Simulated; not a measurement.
# BeTe, r2SCAN: a self-consistent calculation at fixed positions

Program: an electronic-structure code (development build), plane waves with its own PAW datasets. The cell is a known structure type with other elements put in, at an estimated volume. It was generated, and needn't be a real material.

## Input

Lengths are in Å, energies in eV and positions fractional. Keys for the starting density, mixing and convergence are left out.

```yaml
crystal:
  lattice:
    - [0.0, 2.719447, 2.719447]
    - [2.719447, 0.0, 2.719447]
    - [2.719447, 2.719447, 0.0]
  atoms:
    - { symbol: Be, position: [0.0, 0.0, 0.0] }
    - { symbol: Te, position: [0.25, 0.25, 0.25] }
kpoints:
  mp_grid: { grid: [6, 6, 6], shift: [0.0, 0.0, 0.0] }
magnetization:
  spin_polarized: false
scf:
  occupations: { method: fermi_dirac }
  lower_state_search: "off"
hamiltonian:
  pseudopotentials: { kind: paw }
  xc: r2scan
basis:
  ecutwfc: 500
```

## Result

- Free energy: -7088.9570 eV per cell, -3544.4785 eV per atom (its zero depends on the PAW datasets)
- Energy extrapolated to zero smearing: -7088.9570 eV per cell
- Valence electrons: 18
- k-points at the start of the run: 16
- Spin: not polarised

Electrons near each atom are the smooth valence density's integral over a sphere (radii in Å: Be 1.31, Te 1.40). The spheres may overlap, only waves up to 11 Å⁻¹ are summed, and the values aren't ionic charges.

| Atom | Electrons |
|---|---|
| Be 1 | 2.18 |
| Te 2 | 14.41 |

Long-wave Fourier components of the smooth valence density, as its integral over the cell times exp(-iG·r), in electrons:

| h k l | d, Å | Re | Im |
|---|---|---|---|
| 0 0 1 | 3.140 | 0.66 | -9.81 |
| 0 1 0 | 3.140 | 0.66 | -9.81 |
| 1 0 0 | 3.140 | 0.66 | -9.81 |
| 1 1 1 | 3.140 | 0.66 | 9.81 |
| 0 1 1 | 2.719 | -8.19 | 0.00 |
| 1 0 1 | 2.719 | -8.19 | 0.00 |
| 1 1 0 | 2.719 | -8.19 | 0.00 |
| 0 1 -1 | 1.923 | 5.65 | 0.00 |
| 1 0 -1 | 1.923 | 5.65 | 0.00 |
| 1 1 2 | 1.923 | 5.65 | 0.00 |
| 1 2 1 | 1.923 | 5.65 | 0.00 |
| 1 -1 0 | 1.923 | 5.65 | 0.00 |
| 2 1 1 | 1.923 | 5.65 | 0.00 |
| 0 1 2 | 1.640 | -0.11 | 4.38 |

This state isn't known to be the ground state.
